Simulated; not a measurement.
# Sr4Mn8, a composed functional: a self-consistent calculation at fixed positions

Program: an electronic-structure code (development build), plane waves with its own PAW datasets. The cell is a known structure type with other elements put in, then strained and with its atoms displaced. It was generated, and needn't be a real material.

## Input

Lengths are in Å, energies in eV and positions fractional. Keys for the starting density, mixing and convergence are left out.

```yaml
crystal:
  lattice:
    - [5.344355, -0.003759, 0.014418]
    - [-2.675433, 4.674578, -0.037391]
    - [0.023706, -0.057303, 8.880015]
  atoms:
    - { symbol: Sr, position: [0.346576, 0.685958, 0.080958] }
    - { symbol: Sr, position: [0.725991, 0.396574, 0.559469] }
    - { symbol: Sr, position: [0.33607, 0.648567, 0.444324] }
    - { symbol: Sr, position: [0.629354, 0.280016, 0.920036] }
    - { symbol: Mn, position: [0.813419, 0.650258, 0.264135] }
    - { symbol: Mn, position: [0.175599, 0.782371, 0.759099] }
    - { symbol: Mn, position: [0.300316, 0.121133, 0.271739] }
    - { symbol: Mn, position: [0.152159, 0.283689, 0.756314] }
    - { symbol: Mn, position: [0.776029, 0.13814, 0.23048] }
    - { symbol: Mn, position: [0.654336, 0.886494, 0.762955] }
    - { symbol: Mn, position: [0.984074, 0.989582, 0.021747] }
    - { symbol: Mn, position: [0.038875, 0.011293, 0.506591] }
kpoints:
  mp_grid: { grid: [4, 4, 2], shift: [0.5, 0.5, 0.5] }
magnetization:
  spin_polarized: false
scf:
  occupations: { method: fermi_dirac, width: 0.0711 }
  lower_state_search: "off"
hamiltonian:
  pseudopotentials: { kind: paw }
  xc: { exchange: r2scan, correlation: pbe }
basis:
  ecutwfc: 500
```

## Result

- Free energy: -45427.9296 eV per cell, -3785.6608 eV per atom (its zero depends on the PAW datasets)
- Energy extrapolated to zero smearing: -45427.7663 eV per cell
- Valence electrons: 160
- k-points at the start of the run: 16
- Spin: not polarised

Electrons near each atom are the smooth valence density's integral over a sphere (radii in Å: Sr 1.40, Mn 1.40). The spheres may overlap, only waves up to 11 Å⁻¹ are summed, and the values aren't ionic charges.

| Atom | Electrons |
|---|---|
| Sr 1 | 8.29 |
| Sr 2 | 8.27 |
| Sr 3 | 8.27 |
| Sr 4 | 8.32 |
| Mn 5 | 14.43 |
| Mn 6 | 14.49 |
| Mn 7 | 14.52 |
| Mn 8 | 14.46 |
| Mn 9 | 14.47 |
| Mn 10 | 14.55 |
| Mn 11 | 14.40 |
| Mn 12 | 14.44 |

Long-wave Fourier components of the smooth valence density, as its integral over the cell times exp(-iG·r), in electrons:

| h k l | d, Å | Re | Im |
|---|---|---|---|
| 0 0 1 | 8.879 | -0.12 | -1.00 |
| 0 1 0 | 4.672 | 31.4 | 1.07 |
| 1 -1 0 | 4.642 | 15.4 | 0.29 |
| 1 0 0 | 4.636 | 20.6 | -0.66 |
| 0 0 2 | 4.440 | -32.2 | 2.31 |
| 0 1 -1 | 4.157 | 12.7 | 1.44 |
| 1 -1 1 | 4.133 | -19.8 | 1.69 |
| 0 1 1 | 4.113 | -0.48 | -1.34 |
| 1 0 -1 | 4.113 | -16.3 | 2.85 |
| 1 0 1 | 4.107 | 11.4 | 6.82 |
| 1 -1 -1 | 4.095 | 13.0 | 12.1 |
| 0 1 -2 | 3.239 | -2.19 | 1.59 |
| 1 -1 2 | 3.226 | 17.5 | -2.40 |
| 1 0 -2 | 3.209 | 3.82 | 3.87 |

This state isn't known to be the ground state.
